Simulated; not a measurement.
# Tl4Mo2O8, r2SCAN: a self-consistent calculation at fixed positions

Program: an electronic-structure code (development build), plane waves with its own PAW datasets. The cell matches entry 2103606 of the Crystallography Open Database, at 1.029 times its volume per atom.

## Input

Lengths are in Å, energies in eV and positions fractional. Keys for the starting density, mixing and convergence are left out.

```yaml
crystal:
  lattice:
    - [5.333074, 3.239622, 0.0]
    - [5.333074, -3.239622, 0.0]
    - [0.14872, 0.0, -8.114602]
  atoms:
    - { symbol: Tl, position: [0.0, 0.0, 0.0] }
    - { symbol: Tl, position: [0.0506, 0.9494, 0.5] }
    - { symbol: Tl, position: [0.34068, 0.32648, 0.82233] }
    - { symbol: Tl, position: [0.67352, 0.65932, 0.17767] }
    - { symbol: Mo, position: [0.688, 0.6366, 0.6919] }
    - { symbol: Mo, position: [0.3634, 0.312, 0.3081] }
    - { symbol: O, position: [0.6401, 0.7421, 0.4901] }
    - { symbol: O, position: [0.2579, 0.3599, 0.5099] }
    - { symbol: O, position: [0.7957, 0.3297, 0.7127] }
    - { symbol: O, position: [0.6703, 0.2043, 0.2873] }
    - { symbol: O, position: [0.8826, 0.7226, 0.7833] }
    - { symbol: O, position: [0.2774, 0.1174, 0.2167] }
    - { symbol: O, position: [0.3989, 0.7685, 0.7993] }
    - { symbol: O, position: [0.2315, 0.6011, 0.2007] }
kpoints:
  mp_grid: { grid: [3, 3, 3], shift: [0.0, 0.0, 0.5] }
magnetization:
  spin_polarized: false
scf:
  occupations: { method: fermi_dirac }
  lower_state_search: "off"
hamiltonian:
  pseudopotentials: { kind: paw }
  xc: r2scan
basis:
  ecutwfc: 500
```

## Result

- Free energy: -60320.4453 eV per cell, -4308.6032 eV per atom (its zero depends on the PAW datasets)
- Energy extrapolated to zero smearing: -60320.4453 eV per cell
- Valence electrons: 128
- k-points at the start of the run: 10
- Spin: not polarised

Electrons near each atom are the smooth valence density's integral over a sphere (radii in Å: Tl 1.40, Mo 1.40, O 0.95). The spheres may overlap, only waves up to 11 Å⁻¹ are summed, and the values aren't ionic charges.

| Atom | Electrons |
|---|---|
| Tl 1 | 11.12 |
| Tl 2 | 11.10 |
| Tl 3 | 11.11 |
| Tl 4 | 11.11 |
| Mo 5 | 14.74 |
| Mo 6 | 14.74 |
| O 7 | 5.77 |
| O 8 | 5.77 |
| O 9 | 5.78 |
| O 10 | 5.78 |
| O 11 | 5.79 |
| O 12 | 5.79 |
| O 13 | 5.69 |
| O 14 | 5.69 |

Long-wave Fourier components of the smooth valence density, as the integral over the cell of the density times exp(-iG·r), in electrons:

| h k l | d, Å | Re | Im |
|---|---|---|---|
| 0 0 1 | 8.115 | -7.09 | 0.00 |
| 0 1 0 | 5.537 | -7.24 | 2.59 |
| 1 0 0 | 5.537 | -7.24 | -2.59 |
| 1 1 0 | 5.332 | -3.18 | 0.00 |
| 0 1 1 | 4.594 | -8.44 | -4.75 |
| 1 0 1 | 4.594 | -8.44 | 4.75 |
| 0 1 -1 | 4.554 | 15.4 | 7.63 |
| 1 0 -1 | 4.554 | 15.4 | -7.63 |
| 1 1 1 | 4.494 | 16.7 | 0.00 |
| 1 1 -1 | 4.419 | -6.41 | 0.00 |
| 0 0 2 | 4.057 | -24.2 | 0.00 |
| 0 1 2 | 3.288 | 37.8 | 9.73 |
| 1 0 2 | 3.288 | 37.8 | -9.73 |
| 0 1 -2 | 3.258 | 9.08 | 0.17 |

This state isn't known to be the ground state.
